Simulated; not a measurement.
# Ga4CaBaO8, PBE: a self-consistent calculation at fixed positions

Program: an electronic-structure code (development build), plane waves with its own PAW datasets. The cell matches entry 2008101 of the Crystallography Open Database, at 1.025 times its volume per atom.

## Input

Lengths are in Å, energies in eV and positions fractional. Keys for the starting density, mixing and convergence are left out.

```yaml
crystal:
  lattice:
    - [0.0, 0.0, 5.204373]
    - [4.161431, -4.642894, 2.602187]
    - [4.161431, 4.642894, -2.602187]
  atoms:
    - { symbol: Ga, position: [0.6284, 0.1244, 0.4588] }
    - { symbol: Ga, position: [0.294, 0.8756, 0.5412] }
    - { symbol: Ga, position: [0.6284, 0.5412, 0.8756] }
    - { symbol: Ga, position: [0.294, 0.4588, 0.1244] }
    - { symbol: Ca, position: [0.9339, 0.5, 0.5] }
    - { symbol: Ba, position: [0.0, 0.0, 0.0] }
    - { symbol: O, position: [0.2746, 0.1245, 0.4633] }
    - { symbol: O, position: [0.9358, 0.8755, 0.5367] }
    - { symbol: O, position: [0.2746, 0.5367, 0.8755] }
    - { symbol: O, position: [0.9358, 0.4633, 0.1245] }
    - { symbol: O, position: [0.4086, 0.6704, 0.3296] }
    - { symbol: O, position: [0.7494, 0.3296, 0.6704] }
    - { symbol: O, position: [0.581, 0.1872, 0.1872] }
    - { symbol: O, position: [0.581, 0.8128, 0.8128] }
kpoints:
  mp_grid: { grid: [4, 3, 3], shift: [0.5, 0.5, 0.5] }
magnetization:
  spin_polarized: false
scf:
  occupations: { method: fermi_dirac }
  lower_state_search: "off"
hamiltonian:
  pseudopotentials: { kind: paw }
  xc: pbe
basis:
  ecutwfc: 420
```

## Result

- Free energy: -27449.1619 eV per cell, -1960.6544 eV per atom (its zero depends on the PAW datasets)
- Energy extrapolated to zero smearing: -27449.1619 eV per cell
- Valence electrons: 120
- k-points at the start of the run: 12
- Spin: not polarised

Electrons near each atom are the smooth valence density's integral over a sphere (radii in Å: Ga 1.40, Ca 1.40, Ba 1.40, O 0.95). The spheres may overlap, only waves up to 11 Å⁻¹ are summed, and the values aren't ionic charges.

| Atom | Electrons |
|---|---|
| Ga 1 | 13.32 |
| Ga 2 | 13.32 |
| Ga 3 | 13.32 |
| Ga 4 | 13.32 |
| Ca 5 | 8.42 |
| Ba 6 | 7.33 |
| O 7 | 5.74 |
| O 8 | 5.74 |
| O 9 | 5.74 |
| O 10 | 5.74 |
| O 11 | 5.75 |
| O 12 | 5.75 |
| O 13 | 5.70 |
| O 14 | 5.70 |

Long-wave Fourier components of the smooth valence density, as its integral over the cell times exp(-iG·r), in electrons:

| h k l | d, Å | Re | Im |
|---|---|---|---|
| 0 0 1 | 6.198 | -11.0 | 0.00 |
| 0 1 0 | 6.198 | -11.0 | 0.00 |
| 0 1 -1 | 4.643 | -14.7 | 0.00 |
| 1 0 0 | 4.540 | -13.6 | -0.80 |
| 1 1 -1 | 4.540 | -13.6 | -0.80 |
| 1 0 -1 | 4.413 | 10.9 | 0.13 |
| 1 1 0 | 4.413 | 10.9 | 0.13 |
| 0 1 1 | 4.161 | -38.2 | 0.00 |
| 1 0 1 | 3.199 | -11.8 | -1.08 |
| 1 -1 0 | 3.199 | -11.8 | -1.08 |
| 1 2 -1 | 3.199 | -11.8 | -1.08 |
| 1 1 -2 | 3.199 | -11.8 | -1.08 |
| 0 0 2 | 3.099 | 22.1 | 0.00 |
| 0 2 0 | 3.099 | 22.1 | 0.00 |

This state isn't known to be the ground state.
